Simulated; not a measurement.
# Fe3Os2O10, r2SCAN: a self-consistent calculation at fixed positions

Program: an electronic-structure code (development build), plane waves with its own PAW datasets. The cell is a known structure type with other elements put in, at an estimated volume. It was generated, and needn't be a real material.

## Input

Lengths are in Å, energies in eV and positions fractional. Keys for the starting density, mixing and convergence are left out.

```yaml
crystal:
  lattice:
    - [3.504974, 3.528013, 0.0]
    - [3.504974, -3.528013, 0.0]
    - [2.682619, 0.0, -5.55917]
  atoms:
    - { symbol: Fe, position: [0.5, 0.5, 0.0] }
    - { symbol: Fe, position: [0.24319, 0.75681, 0.5] }
    - { symbol: Fe, position: [0.75681, 0.24319, 0.5] }
    - { symbol: Os, position: [0.13397, 0.13397, 0.82162] }
    - { symbol: Os, position: [0.86603, 0.86603, 0.17838] }
    - { symbol: O, position: [0.86059, 0.86059, 0.8941] }
    - { symbol: O, position: [0.13941, 0.13941, 0.1059] }
    - { symbol: O, position: [0.37728, 0.90258, 0.78779] }
    - { symbol: O, position: [0.09742, 0.62272, 0.21221] }
    - { symbol: O, position: [0.62272, 0.09742, 0.21221] }
    - { symbol: O, position: [0.90258, 0.37728, 0.78779] }
    - { symbol: O, position: [0.40242, 0.40242, 0.71862] }
    - { symbol: O, position: [0.59758, 0.59758, 0.28138] }
    - { symbol: O, position: [0.17857, 0.17857, 0.52311] }
    - { symbol: O, position: [0.82143, 0.82143, 0.47689] }
kpoints:
  mp_grid: { grid: [4, 4, 3], shift: [0.5, 0.5, 0.0] }
magnetization:
  spin_polarized: false
scf:
  occupations: { method: cold, width: 0.105 }
  lower_state_search: "off"
hamiltonian:
  pseudopotentials: { kind: paw }
  xc: r2scan
basis:
  ecutwfc: 500
```

## Result

- Free energy: -41907.8573 eV per cell, -2793.8572 eV per atom (its zero depends on the PAW datasets)
- Energy extrapolated to zero smearing: -41907.8616 eV per cell
- Valence electrons: 140
- k-points at the start of the run: 16
- Spin: not polarised

Electrons near each atom are the smooth valence density's integral over a sphere (radii in Å: Fe 1.40, Os 1.40, O 0.95). The spheres may overlap, only waves up to 11 Å⁻¹ are summed, and the values aren't ionic charges.

| Atom | Electrons |
|---|---|
| Fe 1 | 15.21 |
| Fe 2 | 15.19 |
| Fe 3 | 15.19 |
| Os 4 | 19.20 |
| Os 5 | 19.20 |
| O 6 | 6.10 |
| O 7 | 6.10 |
| O 8 | 5.93 |
| O 9 | 5.93 |
| O 10 | 5.93 |
| O 11 | 5.93 |
| O 12 | 5.97 |
| O 13 | 5.97 |
| O 14 | 5.92 |
| O 15 | 5.92 |

Long-wave Fourier components of the smooth valence density, as its integral over the cell times exp(-iG·r), in electrons:

| h k l | d, Å | Re | Im |
|---|---|---|---|
| 0 0 1 | 5.559 | -2.02 | 0.00 |
| 0 1 0 | 4.705 | 7.62 | 0.00 |
| 1 0 0 | 4.705 | 7.62 | 0.00 |
| 1 0 1 | 4.353 | 14.3 | 0.00 |
| 0 1 1 | 4.353 | 14.3 | 0.00 |
| 1 -1 0 | 3.528 | 18.3 | 0.00 |
| 1 1 1 | 3.467 | 12.7 | 0.00 |
| 1 1 0 | 3.157 | 25.1 | 0.00 |
| 0 1 -1 | 3.127 | -20.1 | 0.00 |
| 1 0 -1 | 3.127 | -20.1 | 0.00 |
| 1 -1 1 | 2.979 | 33.7 | 0.00 |
| 1 -1 -1 | 2.979 | 33.7 | 0.00 |
| 1 0 2 | 2.828 | -6.35 | 0.00 |
| 0 1 2 | 2.828 | -6.35 | 0.00 |

This state isn't known to be the ground state.
